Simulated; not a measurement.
# Cu2Pt2Se2, a composed functional: a self-consistent calculation at fixed positions

Program: an electronic-structure code (development build), plane waves with its own PAW datasets. The cell is a known structure type with other elements put in, then strained and with its atoms displaced. It was generated, and needn't be a real material.

## Input

Lengths are in Å, energies in eV and positions fractional. Keys for the starting density, mixing and convergence are left out.

```yaml
crystal:
  lattice:
    - [4.000028, 0.057948, -0.041011]
    - [0.057453, 4.089706, 0.114614]
    - [-0.063041, 0.177694, 6.12432]
  atoms:
    - { symbol: Cu, position: [0.260679, 0.751632, 0.096872], spin: 1.0 }
    - { symbol: Cu, position: [0.747082, 0.257526, 0.88384], spin: 1.0 }
    - { symbol: Pt, position: [0.253877, 0.242072, 0.446128] }
    - { symbol: Pt, position: [0.747504, 0.767615, 0.548542] }
    - { symbol: Se, position: [0.24149, 0.245838, 0.870632] }
    - { symbol: Se, position: [0.737861, 0.752996, 0.130454] }
kpoints:
  mp_grid: { grid: [3, 3, 2], shift: [0, 0, 0] }
magnetization:
  spin_polarized: true
scf:
  occupations: { method: fermi_dirac }
hamiltonian:
  pseudopotentials: { kind: paw }
  xc:
    exchange: pbe
    correlation: pbe
    exx: { coeff: 0.341, omega: 0.166 }
basis:
  ecutwfc: 420
```

## Result

The hybrid ran on the mesh above. Its free energy and density were then corrected to a 5×5×3 mesh, by adding the change that a PBE run showed between the two meshes.

- Free energy: -49236.6658 eV per cell, -8206.1110 eV per atom (its zero depends on the PAW datasets)
- Valence electrons: 106
- k-points at the start of the run: 10
- Spin: collinear, with every site's spin moment under 0.01 μB

Electrons near each atom are the smooth valence density's integral over a sphere (radii in Å: Cu 1.40, Pt 1.40, Se 1.40). The spheres may overlap, only waves up to 11 Å⁻¹ are summed, and the values aren't ionic charges.

| Atom | Electrons |
|---|---|
| Cu 1 | 19.69 |
| Cu 2 | 19.62 |
| Pt 3 | 16.74 |
| Pt 4 | 16.76 |
| Se 5 | 15.87 |
| Se 6 | 15.90 |

Long-wave Fourier components of the smooth valence density, as its integral over the cell times exp(-iG·r), in electrons:

| h k l | d, Å | Re | Im |
|---|---|---|---|
| 0 0 1 | 6.116 | 17.2 | 1.10 |
| 0 1 0 | 4.083 | 2.16 | -0.05 |
| 1 0 0 | 3.998 | -2.22 | 0.02 |
| 0 1 1 | 3.490 | 26.8 | 0.72 |
| 1 0 -1 | 3.380 | 8.76 | -2.87 |
| 1 0 1 | 3.314 | -10.2 | 0.23 |
| 0 1 -1 | 3.309 | -30.0 | 1.34 |
| 0 0 2 | 3.058 | 23.2 | 1.41 |
| 1 1 0 | 2.900 | -13.3 | -2.28 |
| 1 -1 0 | 2.816 | 12.6 | 1.69 |
| 1 1 1 | 2.646 | 25.4 | -1.06 |
| 1 -1 -1 | 2.613 | -26.6 | 1.96 |
| 1 1 -1 | 2.595 | 26.1 | -4.39 |
| 0 1 2 | 2.518 | 56.9 | 2.38 |

This state isn't known to be the ground state.
